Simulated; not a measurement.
# Al2Te4Cd, r2SCAN: a self-consistent calculation at fixed positions

Program: an electronic-structure code (development build), plane waves with its own PAW datasets. The cell is a known structure type with other elements put in, at an estimated volume. It was generated, and needn't be a real material.

## Input

Lengths are in Å, energies in eV and positions fractional. Keys for the starting density, mixing and convergence are left out.

```yaml
crystal:
  lattice:
    - [0.0, 5.984995, 0.0]
    - [5.984995, 0.0, 0.0]
    - [2.992498, 2.992498, -6.035834]
  atoms:
    - { symbol: Al, position: [0.75, 0.25, 0.5] }
    - { symbol: Te, position: [0.375, 0.375, 0.75] }
    - { symbol: Te, position: [0.625, 0.125, 0.25] }
    - { symbol: Te, position: [0.875, 0.875, 0.75] }
    - { symbol: Te, position: [0.125, 0.625, 0.25] }
    - { symbol: Cd, position: [0.0, 0.0, 0.0] }
    - { symbol: Al, position: [0.5, 0.5, 0.0] }
kpoints:
  mp_grid: { grid: [4, 4, 3], shift: [0.5, 0.5, 0.0] }
magnetization:
  spin_polarized: false
scf:
  occupations: { method: fermi_dirac }
  lower_state_search: "off"
hamiltonian:
  pseudopotentials: { kind: paw }
  xc: r2scan
basis:
  ecutwfc: 500
```

## Result

- Free energy: -37331.4660 eV per cell, -5333.0666 eV per atom (its zero depends on the PAW datasets)
- Energy extrapolated to zero smearing: -37331.4660 eV per cell
- Valence electrons: 90
- k-points at the start of the run: 24
- Spin: not polarised

Electrons near each atom are the smooth valence density's integral over a sphere (radii in Å: Al 1.40, Te 1.40, Cd 1.40). The spheres may overlap, only waves up to 11 Å⁻¹ are summed, and the values aren't ionic charges.

| Atom | Electrons |
|---|---|
| Al 1 | 2.11 |
| Te 2 | 14.29 |
| Te 3 | 14.29 |
| Te 4 | 14.29 |
| Te 5 | 14.29 |
| Cd 6 | 19.05 |
| Al 7 | 2.10 |

Long-wave Fourier components of the smooth valence density, as its integral over the cell times exp(-iG·r), in electrons:

| h k l | d, Å | Re | Im |
|---|---|---|---|
| 0 0 1 | 6.036 | 17.8 | 0.00 |
| 0 1 0 | 5.362 | 15.6 | -1.62 |
| 0 1 1 | 5.362 | 15.6 | 1.62 |
| 1 0 0 | 5.362 | 15.6 | 1.62 |
| 1 0 1 | 5.362 | 15.6 | -1.62 |
| 1 1 1 | 4.232 | 15.9 | 0.00 |
| 1 -1 0 | 4.232 | 15.9 | 0.00 |
| 1 1 0 | 3.465 | 16.2 | 42.3 |
| 1 1 2 | 3.465 | 16.2 | -42.3 |
| 1 -1 1 | 3.465 | 16.2 | 42.3 |
| 1 -1 -1 | 3.465 | 16.2 | -42.3 |
| 0 1 2 | 3.339 | 13.7 | -0.52 |
| 1 0 2 | 3.339 | 13.7 | 0.52 |
| 0 1 -1 | 3.339 | 13.7 | 0.52 |

This state isn't known to be the ground state.
